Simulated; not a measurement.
# Sn3PdSr, PBEsol: a self-consistent calculation at fixed positions

Program: an electronic-structure code (development build), plane waves with its own PAW datasets. The cell is disordered. It was generated, and needn't be a real material.

## Input

Lengths are in Å, energies in eV and positions fractional. Keys for the starting density, mixing and convergence are left out.

```yaml
crystal:
  lattice:
    - [5.295545, -0.22348, 0.207001]
    - [0.347465, 5.052018, 0.236269]
    - [0.036086, -0.612575, 4.859445]
  atoms:
    - { symbol: Sn, position: [0.757651, 0.211211, 0.040474] }
    - { symbol: Sn, position: [0.954949, 0.116614, 0.520218] }
    - { symbol: Sn, position: [0.431673, 0.133531, 0.456884] }
    - { symbol: Pd, position: [0.234108, 0.442361, 0.058615] }
    - { symbol: Sr, position: [0.660964, 0.650415, 0.671055] }
kpoints:
  mp_grid: { grid: [4, 4, 4], shift: [0.5, 0.0, 0.0] }
magnetization:
  spin_polarized: false
scf:
  occupations: { method: fermi_dirac }
  lower_state_search: "off"
hamiltonian:
  pseudopotentials: { kind: paw }
  xc: pbesol
basis:
  ecutwfc: 420
```

## Result

- Free energy: -28246.0916 eV per cell, -5649.2183 eV per atom (its zero depends on the PAW datasets)
- Energy extrapolated to zero smearing: -28246.0447 eV per cell
- Valence electrons: 70
- k-points at the start of the run: 32
- Spin: not polarised

Electrons near each atom are the smooth valence density's integral over a sphere (radii in Å: Sn 1.40, Pd 1.40, Sr 1.40). The spheres may overlap, only waves up to 11 Å⁻¹ are summed, and the values aren't ionic charges.

| Atom | Electrons |
|---|---|
| Sn 1 | 12.51 |
| Sn 2 | 12.58 |
| Sn 3 | 12.54 |
| Pd 4 | 17.12 |
| Sr 5 | 8.22 |

Long-wave Fourier components of the smooth valence density, as its integral over the cell times exp(-iG·r), in electrons:

| h k l | d, Å | Re | Im |
|---|---|---|---|
| 1 0 0 | 5.295 | -1.25 | 0.68 |
| 0 1 0 | 5.051 | 0.00 | -26.3 |
| 0 0 1 | 4.876 | -0.15 | -3.59 |
| 1 1 0 | 3.715 | 1.09 | 8.28 |
| 1 0 1 | 3.687 | -5.68 | -4.12 |
| 0 1 -1 | 3.656 | -11.9 | -2.66 |
| 1 -1 0 | 3.597 | 2.20 | 14.1 |
| 1 0 -1 | 3.494 | 10.1 | -4.47 |
| 0 1 1 | 3.377 | -28.4 | -2.05 |
| 1 -1 1 | 3.033 | -6.86 | 19.8 |
| 1 1 -1 | 2.985 | -5.59 | 12.3 |
| 1 1 1 | 2.926 | 12.5 | 14.6 |
| 1 -1 -1 | 2.774 | -9.92 | 6.99 |
| 2 0 0 | 2.647 | -8.36 | 4.41 |

This state isn't known to be the ground state.
